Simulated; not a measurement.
# SrCoO2, a composed functional: a self-consistent calculation at fixed positions

Program: an electronic-structure code (development build), plane waves with its own PAW datasets. The cell is a known structure type with other elements put in, at an estimated volume. It was generated, and needn't be a real material.

## Input

Lengths are in Å, energies in eV and positions fractional. Keys for the starting density, mixing and convergence are left out.

```yaml
crystal:
  lattice:
    - [3.965919, 0.0, 0.0]
    - [0.0, 3.965919, 0.0]
    - [0.0, 0.0, 3.452913]
  atoms:
    - { symbol: Sr, position: [0.5, 0.5, 0.5] }
    - { symbol: Co, position: [0.0, 0.0, 0.0], spin: 3.0 }
    - { symbol: O, position: [0.5, 0.0, 0.0] }
    - { symbol: O, position: [0.0, 0.5, 0.0] }
kpoints:
  mp_grid: { grid: [5, 5, 5], shift: [0, 0, 0] }
magnetization:
  spin_polarized: true
scf:
  occupations: { method: fermi_dirac }
hamiltonian:
  pseudopotentials: { kind: paw }
  xc:
    exchange: pbe
    correlation: pbe
    exx: { coeff: 0.465, omega: 0.219 }
basis:
  ecutwfc: 420
```

## Result

- Free energy: -9810.5255 eV per cell, -2452.6314 eV per atom (its zero depends on the PAW datasets)
- Energy extrapolated to zero smearing: -9810.5255 eV per cell
- Valence electrons: 39
- k-points at the start of the run: 18
- Spin: collinear
- Total spin moment of the cell: about 3.0 μB

Electrons near each atom are the smooth valence density's integral over a sphere (radii in Å: Sr 1.40, Co 1.39, O 0.95). The spheres may overlap, only waves up to 11 Å⁻¹ are summed, and the values aren't ionic charges. The spin moments are the program's own, from other spheres that don't overlap.

| Atom | Electrons | Spin moment, μB |
|---|---|---|
| Sr 1 | 8.10 | -0.01 |
| Co 2 | 16.65 | 2.64 |
| O 3 | 5.78 | 0.11 |
| O 4 | 5.78 | 0.11 |

Long-wave Fourier components of the smooth valence density, as its integral over the cell times exp(-iG·r), in electrons:

| h k l | d, Å | Re | Im |
|---|---|---|---|
| 0 1 0 | 3.966 | 7.68 | 0.00 |
| 1 0 0 | 3.966 | 7.68 | 0.00 |
| 0 0 1 | 3.453 | 17.8 | 0.00 |
| 1 1 0 | 2.804 | 7.43 | 0.00 |
| 1 -1 0 | 2.804 | 7.52 | 0.00 |
| 0 1 1 | 2.604 | 15.4 | 0.00 |
| 0 1 -1 | 2.604 | 15.4 | 0.00 |
| 1 0 1 | 2.604 | 15.4 | 0.00 |
| 1 0 -1 | 2.604 | 15.4 | 0.00 |
| 1 1 1 | 2.177 | 0.65 | 0.00 |
| 1 1 -1 | 2.177 | 0.65 | 0.00 |
| 1 -1 1 | 2.177 | 0.64 | 0.00 |
| 1 -1 -1 | 2.177 | 0.64 | 0.00 |
| 0 2 0 | 1.983 | 17.9 | 0.00 |

This state isn't known to be the ground state.
